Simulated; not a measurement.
# CoB6C6H3, a composed functional: a self-consistent calculation at fixed positions

Program: an electronic-structure code (development build), plane waves with its own PAW datasets. The cell is a known structure type with other elements put in, at an estimated volume. It was generated, and needn't be a real material.

## Input

Lengths are in Å, energies in eV and positions fractional. Keys for the starting density, mixing and convergence are left out.

```yaml
crystal:
  lattice:
    - [6.163915, 0.0, 0.0]
    - [-3.081958, 5.338108, 0.0]
    - [0.0, 0.0, 5.497624]
  atoms:
    - { symbol: Co, position: [0.0, 0.0, 0.0] }
    - { symbol: B, position: [0.37647, 0.0, 0.32137] }
    - { symbol: B, position: [0.0, 0.37647, 0.32137] }
    - { symbol: B, position: [0.62353, 0.62353, 0.32137] }
    - { symbol: B, position: [0.0, 0.62353, 0.67863] }
    - { symbol: B, position: [0.62353, 0.0, 0.67863] }
    - { symbol: B, position: [0.37647, 0.37647, 0.67863] }
    - { symbol: C, position: [0.23758, 0.0, 0.19419] }
    - { symbol: C, position: [0.0, 0.23758, 0.19419] }
    - { symbol: C, position: [0.76242, 0.76242, 0.19419] }
    - { symbol: C, position: [0.0, 0.76242, 0.80581] }
    - { symbol: C, position: [0.76242, 0.0, 0.80581] }
    - { symbol: C, position: [0.23758, 0.23758, 0.80581] }
    - { symbol: H, position: [0.5, 0.0, 0.5] }
    - { symbol: H, position: [0.0, 0.5, 0.5] }
    - { symbol: H, position: [0.5, 0.5, 0.5] }
kpoints:
  mp_grid: { grid: [4, 4, 4], shift: [0.0, 0.0, 0.5] }
magnetization:
  spin_polarized: false
scf:
  occupations: { method: fermi_dirac, width: 0.0989 }
  lower_state_search: "off"
hamiltonian:
  pseudopotentials: { kind: paw }
  xc: { exchange: pbe, correlation: pbe }
basis:
  ecutwfc: 420
```

## Result

- Free energy: -7563.9235 eV per cell, -472.7452 eV per atom (its zero depends on the PAW datasets)
- Energy extrapolated to zero smearing: -7563.7127 eV per cell
- Valence electrons: 62
- k-points at the start of the run: 10
- Spin: not polarised

Electrons near each atom are the smooth valence density's integral over a sphere (radii in Å: Co 1.39, B 1.15, C 1.06, H 0.66). The spheres may overlap, only waves up to 11 Å⁻¹ are summed, and the values aren't ionic charges.

| Atom | Electrons |
|---|---|
| Co 1 | 18.98 |
| B 2 | 3.95 |
| B 3 | 3.95 |
| B 4 | 3.95 |
| B 5 | 3.95 |
| B 6 | 3.95 |
| B 7 | 3.95 |
| C 8 | 4.37 |
| C 9 | 4.37 |
| C 10 | 4.37 |
| C 11 | 4.37 |
| C 12 | 4.37 |
| C 13 | 4.37 |
| H 14 | 0.86 |
| H 15 | 0.86 |
| H 16 | 0.86 |

Long-wave Fourier components of the smooth valence density, as its integral over the cell times exp(-iG·r), in electrons:

| h k l | d, Å | Re | Im |
|---|---|---|---|
| 0 0 1 | 5.498 | 14.1 | 0.00 |
| 1 0 0 | 5.338 | 20.4 | 0.00 |
| 0 1 0 | 5.338 | 20.4 | 0.00 |
| 1 -1 0 | 5.338 | 20.4 | 0.00 |
| 1 0 1 | 3.830 | 17.3 | 0.00 |
| 1 0 -1 | 3.830 | 17.3 | 0.00 |
| 1 -1 1 | 3.830 | 17.3 | 0.00 |
| 1 -1 -1 | 3.830 | 17.3 | 0.00 |
| 0 1 1 | 3.830 | 17.3 | 0.00 |
| 0 1 -1 | 3.830 | 17.3 | 0.00 |
| 1 1 0 | 3.082 | 3.78 | 0.00 |
| 1 -2 0 | 3.082 | 3.78 | 0.00 |
| 2 -1 0 | 3.082 | 3.78 | 0.00 |
| 0 0 2 | 2.749 | -1.17 | 0.00 |

This state isn't known to be the ground state.
